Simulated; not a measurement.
# O6PtNa2H6, r2SCAN: a self-consistent calculation at fixed positions

Program: an electronic-structure code (development build), plane waves with its own PAW datasets. The cell is strained, with displaced atoms. It was generated, and needn't be a real material.

## Input

Lengths are in Å, energies in eV and positions fractional. Keys for the starting density, mixing and convergence are left out.

```yaml
crystal:
  lattice:
    - [2.815879, 5.153451, -0.044154]
    - [-2.907901, 5.20658, -0.102903]
    - [0.047908, -0.069237, 4.766223]
  atoms:
    - { symbol: O, position: [0.310858, 0.731711, 0.243889] }
    - { symbol: O, position: [0.006332, 0.283774, 0.277832] }
    - { symbol: O, position: [0.719366, 0.979819, 0.247588] }
    - { symbol: O, position: [0.685978, 0.282188, 0.756038] }
    - { symbol: O, position: [0.050174, 0.68517, 0.762261] }
    - { symbol: O, position: [0.264769, 0.023327, 0.749279] }
    - { symbol: Pt, position: [0.011685, 0.00566, 0.017077] }
    - { symbol: Na, position: [0.330977, 0.337974, 0.997567] }
    - { symbol: Na, position: [0.664328, 0.667735, 0.977194] }
    - { symbol: H, position: [0.346317, 0.79537, 0.397356] }
    - { symbol: H, position: [0.8514, 0.341158, 0.405796] }
    - { symbol: H, position: [0.817461, 0.844235, 0.40338] }
    - { symbol: H, position: [0.660015, 0.193702, 0.578843] }
    - { symbol: H, position: [0.157534, 0.663932, 0.593509] }
    - { symbol: H, position: [0.189617, 0.151944, 0.594369] }
kpoints:
  mp_grid: { grid: [4, 4, 4], shift: [0.0, 0.0, 0.5] }
magnetization:
  spin_polarized: false
scf:
  occupations: { method: fermi_dirac, width: 0.1332 }
  lower_state_search: "off"
hamiltonian:
  pseudopotentials: { kind: paw }
  xc: r2scan
basis:
  ecutwfc: 500
```

## Result

- Free energy: -19022.2832 eV per cell, -1268.1522 eV per atom (its zero depends on the PAW datasets)
- Energy extrapolated to zero smearing: -19022.2831 eV per cell
- Valence electrons: 78
- k-points at the start of the run: 32
- Spin: not polarised

Electrons near each atom are the smooth valence density's integral over a sphere (radii in Å: O 0.95, Pt 1.40, Na 1.40, H 0.66). The spheres may overlap, only waves up to 11 Å⁻¹ are summed, and the values aren't ionic charges.

| Atom | Electrons |
|---|---|
| O 1 | 5.96 |
| O 2 | 5.83 |
| O 3 | 5.76 |
| O 4 | 5.77 |
| O 5 | 5.81 |
| O 6 | 5.84 |
| Pt 7 | 17.15 |
| Na 8 | 8.47 |
| Na 9 | 8.35 |
| H 10 | 1.31 |
| H 11 | 0.99 |
| H 12 | 0.90 |
| H 13 | 0.90 |
| H 14 | 1.00 |
| H 15 | 0.98 |

Long-wave Fourier components of the smooth valence density, as its integral over the cell times exp(-iG·r), in electrons:

| h k l | d, Å | Re | Im |
|---|---|---|---|
| 1 1 0 | 5.178 | 13.5 | -1.87 |
| 0 1 0 | 5.046 | 13.0 | -0.70 |
| 1 0 0 | 4.971 | 12.2 | -3.26 |
| 0 0 1 | 4.764 | 26.0 | -0.25 |
| 1 1 -1 | 3.557 | 7.41 | 0.71 |
| 0 1 -1 | 3.520 | 2.80 | 4.06 |
| 1 1 1 | 3.457 | 2.60 | -0.60 |
| 1 0 1 | 3.446 | 5.37 | -2.65 |
| 1 0 -1 | 3.433 | 1.96 | 0.56 |
| 0 1 1 | 3.411 | 5.80 | -2.30 |
| 1 2 0 | 2.979 | 11.8 | -2.03 |
| 2 1 0 | 2.933 | 8.86 | -2.31 |
| 1 -1 0 | 2.861 | 11.1 | 0.74 |
| 2 2 0 | 2.589 | -5.79 | -1.75 |

This state isn't known to be the ground state.
